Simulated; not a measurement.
# H2O4In2, PBE: a self-consistent calculation at fixed positions

Program: an electronic-structure code (development build), plane waves with its own PAW datasets. The cell is strained, with displaced atoms. It was generated, and needn't be a real material.

## Input

Lengths are in Å, energies in eV and positions fractional. Keys for the starting density, mixing and convergence are left out.

```yaml
crystal:
  lattice:
    - [5.321509, -0.017663, -0.032612]
    - [-0.015313, 4.548836, -0.020859]
    - [-0.020274, -0.014958, 3.264384]
  atoms:
    - { symbol: H, position: [0.536504, 0.214613, 0.995684] }
    - { symbol: H, position: [0.036441, 0.774308, 0.477232] }
    - { symbol: O, position: [0.631253, 0.023235, 0.981133] }
    - { symbol: O, position: [0.134132, 0.977864, 0.513499] }
    - { symbol: O, position: [0.358335, 0.474504, 0.024492] }
    - { symbol: O, position: [0.861759, 0.517351, 0.500852] }
    - { symbol: In, position: [0.002004, 0.236307, 0.014549] }
    - { symbol: In, position: [0.498731, 0.74368, 0.509128] }
kpoints:
  mp_grid: { grid: [4, 4, 6], shift: [0.0, 0.0, 0.0] }
magnetization:
  spin_polarized: false
scf:
  occupations: { method: fermi_dirac }
  lower_state_search: "off"
hamiltonian:
  pseudopotentials: { kind: paw }
  xc: pbe
basis:
  ecutwfc: 420
```

## Result

- Free energy: -13497.8309 eV per cell, -1687.2289 eV per atom (its zero depends on the PAW datasets)
- Energy extrapolated to zero smearing: -13497.8309 eV per cell
- Valence electrons: 52
- k-points at the start of the run: 52
- Spin: not polarised

Electrons near each atom are the smooth valence density's integral over a sphere (radii in Å: H 0.66, O 0.95, In 1.40). The spheres may overlap, only waves up to 11 Å⁻¹ are summed, and the values aren't ionic charges.

| Atom | Electrons |
|---|---|
| H 1 | 1.00 |
| H 2 | 0.89 |
| O 3 | 5.88 |
| O 4 | 5.85 |
| O 5 | 5.70 |
| O 6 | 5.68 |
| In 7 | 11.65 |
| In 8 | 11.63 |

Long-wave Fourier components of the smooth valence density, as the integral over the cell of the density times exp(-iG·r), in electrons:

| h k l | d, Å | Re | Im |
|---|---|---|---|
| 1 0 0 | 5.321 | 0.02 | -0.35 |
| 0 1 0 | 4.549 | 0.56 | -0.28 |
| 1 -1 0 | 3.469 | 0.58 | 13.8 |
| 1 1 0 | 3.446 | 1.10 | -13.8 |
| 0 0 1 | 3.264 | -0.08 | -0.08 |
| 1 0 -1 | 2.798 | 2.61 | 0.69 |
| 1 0 1 | 2.767 | 1.26 | -0.88 |
| 0 1 -1 | 2.664 | 1.95 | -18.0 |
| 2 0 0 | 2.661 | 12.0 | -0.55 |
| 0 1 1 | 2.640 | -0.09 | -15.1 |
| 1 1 -1 | 2.388 | -0.57 | 11.7 |
| 1 -1 -1 | 2.378 | -0.42 | 11.7 |
| 1 -1 1 | 2.376 | 0.65 | 10.3 |
| 1 1 1 | 2.352 | -0.23 | 10.9 |

This state isn't known to be the ground state.
